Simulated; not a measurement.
# Bi2, a composed functional: a self-consistent calculation at fixed positions

Program: an electronic-structure code (development build), plane waves with its own PAW datasets. The system is an isolated atom, molecule or cluster in a periodic box.

## Input

Lengths are in Å, energies in eV and positions fractional. Keys for the starting density, mixing and convergence are left out.

```yaml
crystal:
  lattice:
    - [14.596464, 0.0, 0.0]
    - [0.0, 11.939372, 0.0]
    - [0.0, 0.0, 12.718677]
  atoms:
    - { symbol: Bi, position: [0.091568, 0.985766, 0.300288] }
    - { symbol: Bi, position: [0.292409, 0.900619, 0.142684] }
kpoints:
  mp_grid: { grid: [1, 1, 1], shift: [0.0, 0.0, 0.0] }
magnetization:
  spin_polarized: false
scf:
  occupations: { method: fermi_dirac }
  lower_state_search: "off"
hamiltonian:
  pseudopotentials: { kind: paw }
  xc: { exchange: r2scan, correlation: pbe }
basis:
  ecutwfc: 500
```

## Result

- Free energy: -24812.6147 eV per cell, -12406.3073 eV per atom (its zero depends on the PAW datasets)
- Energy extrapolated to zero smearing: -24812.5526 eV per cell
- Valence electrons: 30
- k-points at the start of the run: 1
- Spin: not polarised

Electrons near each atom are the smooth valence density's integral over a sphere (radii in Å: Bi 1.40). The spheres may overlap, only waves up to 11 Å⁻¹ are summed, and the values aren't ionic charges.

| Atom | Electrons |
|---|---|
| Bi 1 | 12.59 |
| Bi 2 | 12.59 |

Long-wave Fourier components of the smooth valence density, as its integral over the cell times exp(-iG·r), in electrons:

| h k l | d, Å | Re | Im |
|---|---|---|---|
| 1 0 0 | 14.597 | 8.38 | -22.0 |
| 0 0 1 | 12.719 | 4.51 | -24.9 |
| 0 1 0 | 11.939 | 25.8 | 9.62 |
| 1 0 1 | 9.589 | -23.5 | -14.2 |
| 1 0 -1 | 9.589 | 12.0 | 2.24 |
| 1 1 0 | 9.242 | 17.1 | -19.4 |
| 1 -1 0 | 9.242 | 0.13 | -17.3 |
| 0 1 1 | 8.705 | 10.1 | -17.1 |
| 0 1 -1 | 8.705 | -4.71 | 26.2 |
| 1 1 1 | 7.476 | -16.3 | -20.6 |
| 1 1 -1 | 7.476 | 14.9 | 8.98 |
| 1 -1 1 | 7.476 | -23.9 | -4.52 |
| 1 -1 -1 | 7.476 | 4.86 | -0.84 |
| 2 0 0 | 7.298 | -6.13 | -5.47 |

This state isn't known to be the ground state.
